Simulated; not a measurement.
# Sb2Au2K4, a composed functional: a self-consistent calculation at fixed positions

Program: an electronic-structure code (development build), plane waves with its own PAW datasets. The cell is a known structure type with other elements put in, at an estimated volume. It was generated, and needn't be a real material.

## Input

Lengths are in Å, energies in eV and positions fractional. Keys for the starting density, mixing and convergence are left out.

```yaml
crystal:
  lattice:
    - [5.112087, 4.166138, 0.0]
    - [5.112087, -4.166138, 0.0]
    - [0.0, 0.0, -6.435973]
  atoms:
    - { symbol: Sb, position: [0.2076, 0.7924, 0.75] }
    - { symbol: Sb, position: [0.7924, 0.2076, 0.25] }
    - { symbol: Au, position: [0.5, 0.5, 0.0] }
    - { symbol: Au, position: [0.5, 0.5, 0.5] }
    - { symbol: K, position: [0.6614, 0.9836, 0.75] }
    - { symbol: K, position: [0.3386, 0.0164, 0.25] }
    - { symbol: K, position: [0.9836, 0.6614, 0.25] }
    - { symbol: K, position: [0.0164, 0.3386, 0.75] }
kpoints:
  mp_grid: { grid: [3, 3, 3], shift: [0.5, 0.5, 0.0] }
magnetization:
  spin_polarized: false
scf:
  occupations: { method: fermi_dirac }
  lower_state_search: "off"
hamiltonian:
  pseudopotentials: { kind: paw }
  xc: { exchange: r2scan, correlation: pbesol }
basis:
  ecutwfc: 500
```

## Result

- Free energy: -45559.2510 eV per cell, -5694.9064 eV per atom (its zero depends on the PAW datasets)
- Energy extrapolated to zero smearing: -45559.2509 eV per cell
- Valence electrons: 104
- k-points at the start of the run: 8
- Spin: not polarised

Electrons near each atom are the smooth valence density's integral over a sphere (radii in Å: Sb 1.40, Au 1.40, K 1.40). The spheres may overlap, only waves up to 11 Å⁻¹ are summed, and the values aren't ionic charges.

| Atom | Electrons |
|---|---|
| Sb 1 | 13.10 |
| Sb 2 | 13.10 |
| Au 3 | 17.72 |
| Au 4 | 17.72 |
| K 5 | 7.84 |
| K 6 | 7.84 |
| K 7 | 7.84 |
| K 8 | 7.84 |

Long-wave Fourier components of the smooth valence density, as its integral over the cell times exp(-iG·r), in electrons:

| h k l | d, Å | Re | Im |
|---|---|---|---|
| 0 1 0 | 6.459 | -20.0 | 0.00 |
| 1 0 0 | 6.459 | -20.0 | 0.00 |
| 1 1 0 | 5.112 | 39.5 | 0.00 |
| 0 1 1 | 4.559 | -12.8 | 0.00 |
| 0 1 -1 | 4.559 | 12.8 | 0.00 |
| 1 0 1 | 4.559 | 12.8 | 0.00 |
| 1 0 -1 | 4.559 | -12.8 | 0.00 |
| 1 -1 0 | 4.166 | -1.26 | 0.00 |
| 1 -1 1 | 3.497 | -10.1 | 0.00 |
| 1 -1 -1 | 3.497 | 10.1 | 0.00 |
| 0 2 0 | 3.229 | 14.6 | 0.00 |
| 2 0 0 | 3.229 | 14.6 | 0.00 |
| 0 0 2 | 3.218 | -15.3 | 0.00 |
| 1 2 0 | 3.154 | -30.7 | 0.00 |

This state isn't known to be the ground state.
